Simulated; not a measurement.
# Cu2As2Na4, PBE: a self-consistent calculation at fixed positions

Program: an electronic-structure code (development build), plane waves with its own PAW datasets. The cell is a known structure type with other elements put in, at an estimated volume. It was generated, and needn't be a real material.

## Input

Lengths are in Å, energies in eV and positions fractional. Keys for the starting density, mixing and convergence are left out.

```yaml
crystal:
  lattice:
    - [4.353471, 3.504871, 0.0]
    - [4.353471, -3.504871, 0.0]
    - [0.0, 0.0, -5.322583]
  atoms:
    - { symbol: Cu, position: [0.5, 0.5, 0.0] }
    - { symbol: Cu, position: [0.5, 0.5, 0.5] }
    - { symbol: As, position: [0.2405, 0.7595, 0.75] }
    - { symbol: As, position: [0.7595, 0.2405, 0.25] }
    - { symbol: Na, position: [0.6861, 0.9685, 0.75] }
    - { symbol: Na, position: [0.3139, 0.0315, 0.25] }
    - { symbol: Na, position: [0.9685, 0.6861, 0.25] }
    - { symbol: Na, position: [0.0315, 0.3139, 0.75] }
kpoints:
  mp_grid: { grid: [4, 4, 4], shift: [0.5, 0.5, 0.5] }
magnetization:
  spin_polarized: false
scf:
  occupations: { method: fermi_dirac, width: 0.0303 }
  lower_state_search: "off"
hamiltonian:
  pseudopotentials: { kind: paw }
  xc: pbe
basis:
  ecutwfc: 420
```

## Result

- Free energy: -28911.1300 eV per cell, -3613.8913 eV per atom (its zero depends on the PAW datasets)
- Energy extrapolated to zero smearing: -28911.1300 eV per cell
- Valence electrons: 104
- k-points at the start of the run: 12
- Spin: not polarised

Electrons near each atom are the smooth valence density's integral over a sphere (radii in Å: Cu 1.40, As 1.40, Na 1.40). The spheres may overlap, only waves up to 11 Å⁻¹ are summed, and the values aren't ionic charges.

| Atom | Electrons |
|---|---|
| Cu 1 | 18.75 |
| Cu 2 | 18.75 |
| As 3 | 14.29 |
| As 4 | 14.29 |
| Na 5 | 8.31 |
| Na 6 | 8.31 |
| Na 7 | 8.31 |
| Na 8 | 8.31 |

Long-wave Fourier components of the smooth valence density, as its integral over the cell times exp(-iG·r), in electrons:

| h k l | d, Å | Re | Im |
|---|---|---|---|
| 1 0 0 | 5.460 | -23.8 | 0.00 |
| 0 1 0 | 5.460 | -23.8 | 0.00 |
| 1 1 0 | 4.354 | 40.8 | 0.00 |
| 0 1 1 | 3.811 | -12.7 | 0.00 |
| 0 1 -1 | 3.811 | 12.7 | 0.00 |
| 1 0 1 | 3.811 | 12.7 | 0.00 |
| 1 0 -1 | 3.811 | -12.7 | 0.00 |
| 1 -1 0 | 3.505 | 3.11 | 0.00 |
| 1 -1 1 | 2.927 | -23.4 | 0.00 |
| 1 -1 -1 | 2.927 | 23.4 | 0.00 |
| 2 0 0 | 2.730 | 12.1 | 0.00 |
| 0 2 0 | 2.730 | 12.1 | 0.00 |
| 1 2 0 | 2.682 | -42.3 | 0.00 |
| 2 1 0 | 2.682 | -42.3 | 0.00 |

This state isn't known to be the ground state.
